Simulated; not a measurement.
# Ir8Tm4, r2SCAN: a self-consistent calculation at fixed positions

Program: an electronic-structure code (development build), plane waves with its own PAW datasets. The cell is disordered. It was generated, and needn't be a real material.

## Input

Lengths are in Å, energies in eV and positions fractional. Keys for the starting density, mixing and convergence are left out.

```yaml
crystal:
  lattice:
    - [5.815577, 0.451465, 0.783193]
    - [0.039867, 6.334654, -1.634301]
    - [0.648384, 0.604504, 5.743766]
  atoms:
    - { symbol: Ir, position: [0.637818, 0.919419, 0.97227] }
    - { symbol: Ir, position: [0.27213, 0.548198, 0.472073] }
    - { symbol: Ir, position: [0.27833, 0.507121, 0.071793] }
    - { symbol: Ir, position: [0.175984, 0.262801, 0.662501] }
    - { symbol: Ir, position: [0.445637, 0.696079, 0.765291] }
    - { symbol: Ir, position: [0.755363, 0.018586, 0.325682] }
    - { symbol: Ir, position: [0.488984, 0.247873, 0.204599] }
    - { symbol: Ir, position: [0.003178, 0.316756, 0.332762] }
    - { symbol: Tm, position: [0.059699, 0.898675, 0.734102] }
    - { symbol: Tm, position: [0.86743, 0.557581, 0.986929] }
    - { symbol: Tm, position: [0.61402, 0.296986, 0.709893] }
    - { symbol: Tm, position: [0.208844, 0.921995, 0.220714] }
kpoints:
  mp_grid: { grid: [3, 3, 3], shift: [0.5, 0.5, 0.0] }
magnetization:
  spin_polarized: false
scf:
  occupations: { method: fermi_dirac }
  lower_state_search: standard
hamiltonian:
  pseudopotentials: { kind: paw }
  xc: r2scan
basis:
  ecutwfc: 500
```

## Result

- Free energy: -147270.6267 eV per cell, -12272.5522 eV per atom (its zero depends on the PAW datasets)
- Energy extrapolated to zero smearing: -147270.0149 eV per cell
- Valence electrons: 228
- k-points at the start of the run: 14
- Spin: not polarised

Electrons near each atom are the smooth valence density's integral over a sphere (radii in Å: Ir 1.40, Tm 1.40). The spheres may overlap, only waves up to 11 Å⁻¹ are summed, and the values aren't ionic charges.

| Atom | Electrons |
|---|---|
| Ir 1 | 16.85 |
| Ir 2 | 17.01 |
| Ir 3 | 16.92 |
| Ir 4 | 16.50 |
| Ir 5 | 16.75 |
| Ir 6 | 16.46 |
| Ir 7 | 16.68 |
| Ir 8 | 16.49 |
| Tm 9 | 21.45 |
| Tm 10 | 21.19 |
| Tm 11 | 21.36 |
| Tm 12 | 21.43 |

Long-wave Fourier components of the smooth valence density, as its integral over the cell times exp(-iG·r), in electrons:

| h k l | d, Å | Re | Im |
|---|---|---|---|
| 0 1 0 | 6.448 | -3.77 | -9.29 |
| 1 0 0 | 5.677 | 1.77 | -20.9 |
| 0 0 1 | 5.553 | 13.8 | 2.61 |
| 1 0 1 | 4.613 | -17.2 | 12.2 |
| 0 1 -1 | 4.593 | 5.49 | 36.7 |
| 1 1 0 | 4.458 | 17.8 | 20.9 |
| 1 -1 0 | 4.088 | -6.10 | 1.03 |
| 0 1 1 | 3.905 | -16.0 | 14.1 |
| 1 -1 1 | 3.872 | 3.97 | -1.65 |
| 1 1 1 | 3.643 | -18.5 | 11.6 |
| 1 0 -1 | 3.537 | 2.14 | 22.5 |
| 1 1 -1 | 3.331 | -28.0 | -19.6 |
| 0 2 0 | 3.224 | 11.2 | 29.7 |
| 0 2 -1 | 3.009 | 26.5 | 27.5 |

This state isn't known to be the ground state.
